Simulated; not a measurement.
# Ni4In2O8, r2SCAN: a self-consistent calculation at fixed positions

Program: an electronic-structure code (development build), plane waves with its own PAW datasets. The cell is a known structure type with other elements put in, at an estimated volume. It was generated, and needn't be a real material.

## Input

Lengths are in Å, energies in eV and positions fractional. Keys for the starting density, mixing and convergence are left out.

```yaml
crystal:
  lattice:
    - [0.0, 4.20239627, 4.20239627]
    - [4.20239627, 0.0, 4.20239627]
    - [4.20239627, 4.20239627, 0.0]
  atoms:
    - { symbol: Ni, position: [0.625, 0.625, 0.625] }
    - { symbol: Ni, position: [0.125, 0.625, 0.625] }
    - { symbol: Ni, position: [0.625, 0.625, 0.125] }
    - { symbol: Ni, position: [0.625, 0.125, 0.625] }
    - { symbol: In, position: [0.0, 0.0, 0.0] }
    - { symbol: In, position: [0.25, 0.25, 0.25] }
    - { symbol: O, position: [0.3685, 0.3685, 0.3685] }
    - { symbol: O, position: [0.3555, 0.8815, 0.8815] }
    - { symbol: O, position: [0.3685, 0.3685, 0.8945] }
    - { symbol: O, position: [0.8815, 0.3555, 0.8815] }
    - { symbol: O, position: [0.8945, 0.3685, 0.3685] }
    - { symbol: O, position: [0.8815, 0.8815, 0.8815] }
    - { symbol: O, position: [0.3685, 0.8945, 0.3685] }
    - { symbol: O, position: [0.8815, 0.8815, 0.3555] }
kpoints:
  mp_grid: { grid: [4, 4, 4], shift: [0.0, 0.0, 0.0] }
magnetization:
  spin_polarized: false
scf:
  occupations: { method: fermi_dirac }
  lower_state_search: "off"
hamiltonian:
  pseudopotentials: { kind: paw }
  xc: r2scan
basis:
  ecutwfc: 500
```

## Result

- Free energy: -39132.4669 eV per cell, -2795.1762 eV per atom (its zero depends on the PAW datasets)
- Energy extrapolated to zero smearing: -39132.1519 eV per cell
- Valence electrons: 146
- k-points at the start of the run: 8
- Spin: not polarised

Electrons near each atom are the smooth valence density's integral over a sphere (radii in Å: Ni 1.38, In 1.40, O 0.95). The spheres may overlap, only waves up to 11 Å⁻¹ are summed, and the values aren't ionic charges.

| Atom | Electrons |
|---|---|
| Ni 1 | 17.32 |
| Ni 2 | 17.32 |
| Ni 3 | 17.32 |
| Ni 4 | 17.32 |
| In 5 | 14.24 |
| In 6 | 14.24 |
| O 7 | 5.82 |
| O 8 | 5.82 |
| O 9 | 5.82 |
| O 10 | 5.82 |
| O 11 | 5.82 |
| O 12 | 5.82 |
| O 13 | 5.82 |
| O 14 | 5.82 |

Long-wave Fourier components of the smooth valence density, as its integral over the cell times exp(-iG·r), in electrons:

| h k l | d, Å | Re | Im |
|---|---|---|---|
| 0 0 1 | 4.853 | -10.4 | 10.4 |
| 0 1 0 | 4.853 | -10.4 | 10.4 |
| 1 0 0 | 4.853 | -10.4 | 10.4 |
| 1 1 1 | 4.853 | -10.4 | -10.4 |
| 0 1 -1 | 2.971 | 15.1 | 0.00 |
| 1 0 -1 | 2.971 | 15.1 | 0.00 |
| 1 1 2 | 2.971 | 15.1 | 0.00 |
| 1 2 1 | 2.971 | 15.1 | 0.00 |
| 1 -1 0 | 2.971 | 15.1 | 0.00 |
| 2 1 1 | 2.971 | 15.1 | 0.00 |
| 0 1 2 | 2.534 | 24.4 | 24.4 |
| 0 2 1 | 2.534 | 24.4 | 24.4 |
| 1 0 2 | 2.534 | 24.4 | 24.4 |
| 1 1 -1 | 2.534 | 24.4 | -24.4 |

This state isn't known to be the ground state.
